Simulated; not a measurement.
# DyBrBi2O4, r2SCAN: a self-consistent calculation at fixed positions

Program: an electronic-structure code (development build), plane waves with its own PAW datasets. The cell matches entry 1526520 of the Crystallography Open Database, at 1.013 times its volume per atom.

## Input

Lengths are in Å, energies in eV and positions fractional. Keys for the starting density, mixing and convergence are left out.

```yaml
crystal:
  lattice:
    - [3.892088, 0.0, 0.0]
    - [0.0, 3.892088, 0.0]
    - [0.0, 0.0, 9.190587]
  atoms:
    - { symbol: Dy, position: [0.0, 0.0, 0.0] }
    - { symbol: Br, position: [0.0, 0.0, 0.5] }
    - { symbol: Bi, position: [0.5, 0.5, 0.7277] }
    - { symbol: Bi, position: [0.5, 0.5, 0.2723] }
    - { symbol: O, position: [0.5, 0.0, 0.85] }
    - { symbol: O, position: [0.0, 0.5, 0.85] }
    - { symbol: O, position: [0.5, 0.0, 0.15] }
    - { symbol: O, position: [0.0, 0.5, 0.15] }
kpoints:
  mp_grid: { grid: [5, 5, 2], shift: [0.5, 0.5, 0.5] }
magnetization:
  spin_polarized: false
scf:
  occupations: { method: fermi_dirac, width: 0.133 }
  lower_state_search: standard
hamiltonian:
  pseudopotentials: { kind: paw }
  xc: r2scan
basis:
  ecutwfc: 500
```

## Result

- Free energy: -40509.1605 eV per cell, -5063.6451 eV per atom (its zero depends on the PAW datasets)
- Energy extrapolated to zero smearing: -40508.9893 eV per cell
- Valence electrons: 81
- k-points at the start of the run: 25 (the crystal's symmetry wasn't imposed)
- Spin: not polarised

Electrons near each atom are the smooth valence density's integral over a sphere (radii in Å: Dy 1.40, Br 1.40, Bi 1.40, O 0.95). The spheres may overlap, only waves up to 11 Å⁻¹ are summed, and the values aren't ionic charges.

| Atom | Electrons |
|---|---|
| Dy 1 | 17.81 |
| Br 2 | 6.11 |
| Bi 3 | 12.69 |
| Bi 4 | 12.69 |
| O 5 | 5.72 |
| O 6 | 5.71 |
| O 7 | 5.72 |
| O 8 | 5.71 |

Long-wave Fourier components of the smooth valence density, as its integral over the cell times exp(-iG·r), in electrons:

| h k l | d, Å | Re | Im |
|---|---|---|---|
| 0 0 1 | 9.191 | 22.3 | 0.00 |
| 0 0 2 | 4.595 | -6.87 | 0.00 |
| 0 1 0 | 3.892 | -0.57 | 0.00 |
| 1 0 0 | 3.892 | -0.59 | 0.00 |
| 0 1 1 | 3.584 | 13.0 | 0.00 |
| 0 1 -1 | 3.584 | 13.0 | 0.00 |
| 1 0 1 | 3.584 | 13.0 | 0.00 |
| 1 0 -1 | 3.584 | 13.0 | 0.00 |
| 0 0 3 | 3.063 | -1.15 | 0.00 |
| 0 1 2 | 2.970 | 30.2 | 0.00 |
| 0 1 -2 | 2.970 | 30.2 | 0.00 |
| 1 0 2 | 2.970 | 30.2 | 0.00 |
| 1 0 -2 | 2.970 | 30.2 | 0.00 |
| 1 1 0 | 2.752 | 11.3 | 0.00 |

This state isn't known to be the ground state.
